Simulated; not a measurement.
# YN, r2SCAN: a self-consistent calculation at fixed positions

Program: an electronic-structure code (development build), plane waves with its own PAW datasets. The cell matches entry 9008768 of the Crystallography Open Database, at 1.030 times its volume per atom.

## Input

Lengths are in Å, energies in eV and positions fractional. Keys for the starting density, mixing and convergence are left out.

```yaml
crystal:
  lattice:
    - [0.0, 2.46272789, 2.46272789]
    - [2.46272789, 0.0, 2.46272789]
    - [2.46272789, 2.46272789, 0.0]
  atoms:
    - { symbol: "Y", position: [0.0, 0.0, 0.0] }
    - { symbol: "N", position: [0.5, 0.5, 0.5] }
kpoints:
  mp_grid: { grid: [6, 6, 6], shift: [0.0, 0.0, 0.0] }
magnetization:
  spin_polarized: false
scf:
  occupations: { method: fermi_dirac, width: 0.0197 }
  lower_state_search: "off"
hamiltonian:
  pseudopotentials: { kind: paw }
  xc: r2scan
basis:
  ecutwfc: 500
```

## Result

- Free energy: -4248.4663 eV per cell, -2124.2332 eV per atom (its zero depends on the PAW datasets)
- Energy extrapolated to zero smearing: -4248.4663 eV per cell
- Valence electrons: 16
- k-points at the start of the run: 16
- Spin: not polarised

Electrons near each atom are the smooth valence density's integral over a sphere (radii in Å: Y 1.40, N 1.02). The spheres may overlap, only waves up to 11 Å⁻¹ are summed, and the values aren't ionic charges.

| Atom | Electrons |
|---|---|
| Y 1 | 8.97 |
| N 2 | 4.86 |

Long-wave Fourier components of the smooth valence density, as its integral over the cell times exp(-iG·r), in electrons:

| h k l | d, Å | Re | Im |
|---|---|---|---|
| 0 0 1 | 2.844 | 1.57 | 0.00 |
| 0 1 0 | 2.844 | 1.57 | 0.00 |
| 1 0 0 | 2.844 | 1.57 | 0.00 |
| 1 1 1 | 2.844 | 1.57 | 0.00 |
| 0 1 1 | 2.463 | 7.02 | 0.00 |
| 1 0 1 | 2.463 | 7.02 | 0.00 |
| 1 1 0 | 2.463 | 7.02 | 0.00 |
| 1 2 1 | 1.741 | 3.51 | 0.00 |
| 2 1 1 | 1.741 | 3.51 | 0.00 |
| 0 1 -1 | 1.741 | 3.51 | 0.00 |
| 1 0 -1 | 1.741 | 3.51 | 0.00 |
| 1 1 2 | 1.741 | 3.51 | 0.00 |
| 1 -1 0 | 1.741 | 3.51 | 0.00 |
| 1 2 2 | 1.485 | 0.29 | 0.00 |

This state isn't known to be the ground state.
